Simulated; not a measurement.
# Mn2Ni4, PBEsol: a self-consistent calculation at fixed positions

Program: an electronic-structure code (development build), plane waves with its own PAW datasets. The cell is a known structure type with other elements put in, at an estimated volume. It was generated, and needn't be a real material.

## Input

Lengths are in Å, energies in eV and positions fractional. Keys for the starting density, mixing and convergence are left out.

```yaml
crystal:
  lattice:
    - [-2.7246119, 2.7246119, 2.22870747]
    - [2.7246119, -2.7246119, 2.22870747]
    - [2.7246119, 2.7246119, -2.22870747]
  atoms:
    - { symbol: Mn, position: [0.25, 0.25, 0.0] }
    - { symbol: Mn, position: [0.75, 0.75, 0.0] }
    - { symbol: Ni, position: [0.6623, 0.1623, 0.8246] }
    - { symbol: Ni, position: [0.1623, 0.3377, 0.5] }
    - { symbol: Ni, position: [0.3377, 0.8377, 0.1754] }
    - { symbol: Ni, position: [0.8377, 0.6623, 0.5] }
kpoints:
  mp_grid: { grid: [5, 5, 5], shift: [0.5, 0.5, 0.5] }
magnetization:
  spin_polarized: false
scf:
  occupations: { method: methfessel_paxton, width: 0.0149 }
  lower_state_search: "off"
hamiltonian:
  pseudopotentials: { kind: paw }
  xc: pbesol
basis:
  ecutwfc: 420
```

## Result

- Free energy: -30954.9759 eV per cell, -5159.1627 eV per atom (its zero depends on the PAW datasets)
- Energy extrapolated to zero smearing: -30954.9758 eV per cell
- Valence electrons: 102
- k-points at the start of the run: 18
- Spin: not polarised

Electrons near each atom are the smooth valence density's integral over a sphere (radii in Å: Mn 1.40, Ni 1.38). The spheres may overlap, only waves up to 11 Å⁻¹ are summed, and the values aren't ionic charges.

| Atom | Electrons |
|---|---|
| Mn 1 | 15.49 |
| Mn 2 | 15.49 |
| Ni 3 | 18.00 |
| Ni 4 | 18.00 |
| Ni 5 | 18.00 |
| Ni 6 | 18.00 |

Long-wave Fourier components of the smooth valence density, as its integral over the cell times exp(-iG·r), in electrons:

| h k l | d, Å | Re | Im |
|---|---|---|---|
| 0 0 1 | 3.853 | 7.25 | 0.00 |
| 1 -1 0 | 3.853 | 7.25 | 0.00 |
| 1 -1 1 | 2.725 | -3.92 | 0.00 |
| 1 -1 -1 | 2.725 | -3.92 | 0.00 |
| 1 1 -1 | 2.229 | 28.9 | 0.00 |
| 0 1 1 | 2.138 | 33.5 | 0.00 |
| 0 1 -2 | 2.138 | -33.5 | 0.00 |
| 1 0 1 | 2.138 | -33.5 | 0.00 |
| 1 0 -2 | 2.138 | 33.5 | 0.00 |
| 1 -2 0 | 2.138 | -33.5 | 0.00 |
| 1 -2 1 | 2.138 | 33.5 | 0.00 |
| 2 -1 0 | 2.138 | 33.5 | 0.00 |
| 2 -1 -1 | 2.138 | -33.5 | 0.00 |
| 0 2 -1 | 1.929 | -25.3 | 0.00 |

This state isn't known to be the ground state.
